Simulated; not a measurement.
# Si4Ta4Rh4, r2SCAN: a self-consistent calculation at fixed positions

Program: an electronic-structure code (development build), plane waves with its own PAW datasets. The cell is strained, with displaced atoms. It was generated, and needn't be a real material.

## Input

Lengths are in Å, energies in eV and positions fractional. Keys for the starting density, mixing and convergence are left out.

```yaml
crystal:
  lattice:
    - [6.295629, -0.005804, -0.000249]
    - [-0.003416, 3.7313, 0.060586]
    - [-0.000286, 0.118003, 6.886319]
  atoms:
    - { symbol: Si, position: [0.774115, 0.27683, 0.62356] }
    - { symbol: Si, position: [0.710428, 0.751922, 0.137947] }
    - { symbol: Si, position: [0.298663, 0.255796, 0.875753] }
    - { symbol: Si, position: [0.210216, 0.76745, 0.365513] }
    - { symbol: Ta, position: [0.032354, 0.243825, 0.155192] }
    - { symbol: Ta, position: [0.473627, 0.771791, 0.666952] }
    - { symbol: Ta, position: [0.521025, 0.21193, 0.32277] }
    - { symbol: Ta, position: [0.976736, 0.71677, 0.827374] }
    - { symbol: Rh, position: [0.124741, 0.258529, 0.558899] }
    - { symbol: Rh, position: [0.34523, 0.726091, 0.072889] }
    - { symbol: Rh, position: [0.641967, 0.234835, 0.9276] }
    - { symbol: Rh, position: [0.85869, 0.760323, 0.424392] }
kpoints:
  mp_grid: { grid: [3, 5, 3], shift: [0.5, 0.5, 0.5] }
magnetization:
  spin_polarized: false
scf:
  occupations: { method: fermi_dirac }
  lower_state_search: "off"
hamiltonian:
  pseudopotentials: { kind: paw }
  xc: r2scan
basis:
  ecutwfc: 500
```

## Result

- Free energy: -68002.3626 eV per cell, -5666.8636 eV per atom (its zero depends on the PAW datasets)
- Energy extrapolated to zero smearing: -68002.3009 eV per cell
- Valence electrons: 136
- k-points at the start of the run: 23
- Spin: not polarised

Electrons near each atom are the smooth valence density's integral over a sphere (radii in Å: Si 1.40, Ta 1.40, Rh 1.40). The spheres may overlap, only waves up to 11 Å⁻¹ are summed, and the values aren't ionic charges.

| Atom | Electrons |
|---|---|
| Si 1 | 4.59 |
| Si 2 | 4.56 |
| Si 3 | 4.61 |
| Si 4 | 4.70 |
| Ta 5 | 11.42 |
| Ta 6 | 11.35 |
| Ta 7 | 11.43 |
| Ta 8 | 11.33 |
| Rh 9 | 16.98 |
| Rh 10 | 17.15 |
| Rh 11 | 17.07 |
| Rh 12 | 17.12 |

Long-wave Fourier components of the smooth valence density, as the integral over the cell of the density times exp(-iG·r), in electrons:

| h k l | d, Å | Re | Im |
|---|---|---|---|
| 0 0 1 | 6.883 | 0.51 | -1.58 |
| 1 0 0 | 6.296 | 1.72 | -0.55 |
| 1 0 -1 | 4.646 | -13.0 | -1.37 |
| 1 0 1 | 4.646 | -16.4 | -1.63 |
| 0 1 0 | 3.730 | 1.01 | -0.12 |
| 0 0 2 | 3.442 | 14.4 | 0.33 |
| 0 1 1 | 3.326 | -3.75 | -2.85 |
| 0 1 -1 | 3.234 | -1.26 | 1.08 |
| 1 -1 0 | 3.212 | -4.49 | 2.82 |
| 1 1 0 | 3.206 | -2.65 | 2.64 |
| 2 0 0 | 3.148 | 13.2 | -1.20 |
| 1 0 -2 | 3.020 | 27.9 | -0.83 |
| 1 0 2 | 3.020 | -22.0 | -1.40 |
| 1 -1 -1 | 2.943 | -24.0 | 2.82 |

This state isn't known to be the ground state.
